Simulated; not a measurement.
# Pb2CMn3Dy3, PBE: a self-consistent calculation at fixed positions

Program: an electronic-structure code (development build), plane waves with its own PAW datasets. The cell is a known structure type with other elements put in, then strained and with its atoms displaced. It was generated, and needn't be a real material.

## Input

Lengths are in Å, energies in eV and positions fractional. Keys for the starting density, mixing and convergence are left out.

```yaml
crystal:
  lattice:
    - [7.247755, -0.060929, -0.024015]
    - [-3.676643, 6.345167, 0.094951]
    - [-0.014662, 0.058471, 4.402395]
  atoms:
    - { symbol: Pb, position: [0.322451, 0.672129, 0.974506] }
    - { symbol: Pb, position: [0.697937, 0.370449, 0.010614] }
    - { symbol: C, position: [0.998581, 0.00889, 0.501799] }
    - { symbol: Mn, position: [0.251892, 0.002206, 0.983322] }
    - { symbol: Mn, position: [0.741647, 0.741113, 0.995381] }
    - { symbol: Mn, position: [0.989446, 0.242487, 0.01052] }
    - { symbol: Dy, position: [0.558621, 0.996972, 0.496549] }
    - { symbol: Dy, position: [0.436303, 0.448591, 0.506981] }
    - { symbol: Dy, position: [0.982644, 0.559824, 0.477447] }
kpoints:
  mp_grid: { grid: [3, 3, 4], shift: [0.5, 0.0, 0.5] }
magnetization:
  spin_polarized: false
scf:
  occupations: { method: fermi_dirac }
  lower_state_search: "off"
hamiltonian:
  pseudopotentials: { kind: paw }
  xc: pbe
basis:
  ecutwfc: 420
```

## Result

- Free energy: -67556.9235 eV per cell, -7506.3248 eV per atom (its zero depends on the PAW datasets)
- Energy extrapolated to zero smearing: -67555.6167 eV per cell
- Valence electrons: 137
- k-points at the start of the run: 18
- Spin: not polarised

Electrons near each atom are the smooth valence density's integral over a sphere (radii in Å: Pb 1.40, C 1.06, Mn 1.40, Dy 1.40). The spheres may overlap, only waves up to 11 Å⁻¹ are summed, and the values aren't ionic charges.

| Atom | Electrons |
|---|---|
| Pb 1 | 12.36 |
| Pb 2 | 12.42 |
| C 3 | 3.06 |
| Mn 4 | 14.03 |
| Mn 5 | 14.16 |
| Mn 6 | 14.06 |
| Dy 7 | 17.89 |
| Dy 8 | 17.90 |
| Dy 9 | 17.99 |

Long-wave Fourier components of the smooth valence density, as its integral over the cell times exp(-iG·r), in electrons:

| h k l | d, Å | Re | Im |
|---|---|---|---|
| 1 -1 0 | 6.331 | -9.95 | -0.90 |
| 0 1 0 | 6.312 | -12.2 | 2.70 |
| 1 0 0 | 6.240 | -7.87 | 2.90 |
| 0 0 1 | 4.401 | 7.63 | -0.04 |
| 1 -2 0 | 3.666 | -9.51 | 1.12 |
| 0 1 1 | 3.656 | 8.78 | 2.32 |
| 1 -1 -1 | 3.646 | 11.2 | -3.36 |
| 2 -1 0 | 3.623 | -6.83 | -0.84 |
| 1 1 0 | 3.613 | -7.14 | -9.80 |
| 1 0 1 | 3.610 | 16.9 | -3.33 |
| 1 0 -1 | 3.584 | 10.1 | 3.69 |
| 1 -1 1 | 3.582 | 10.0 | 1.71 |
| 0 1 -1 | 3.567 | 12.4 | -1.51 |
| 2 -2 0 | 3.165 | 14.6 | 2.47 |

This state isn't known to be the ground state.
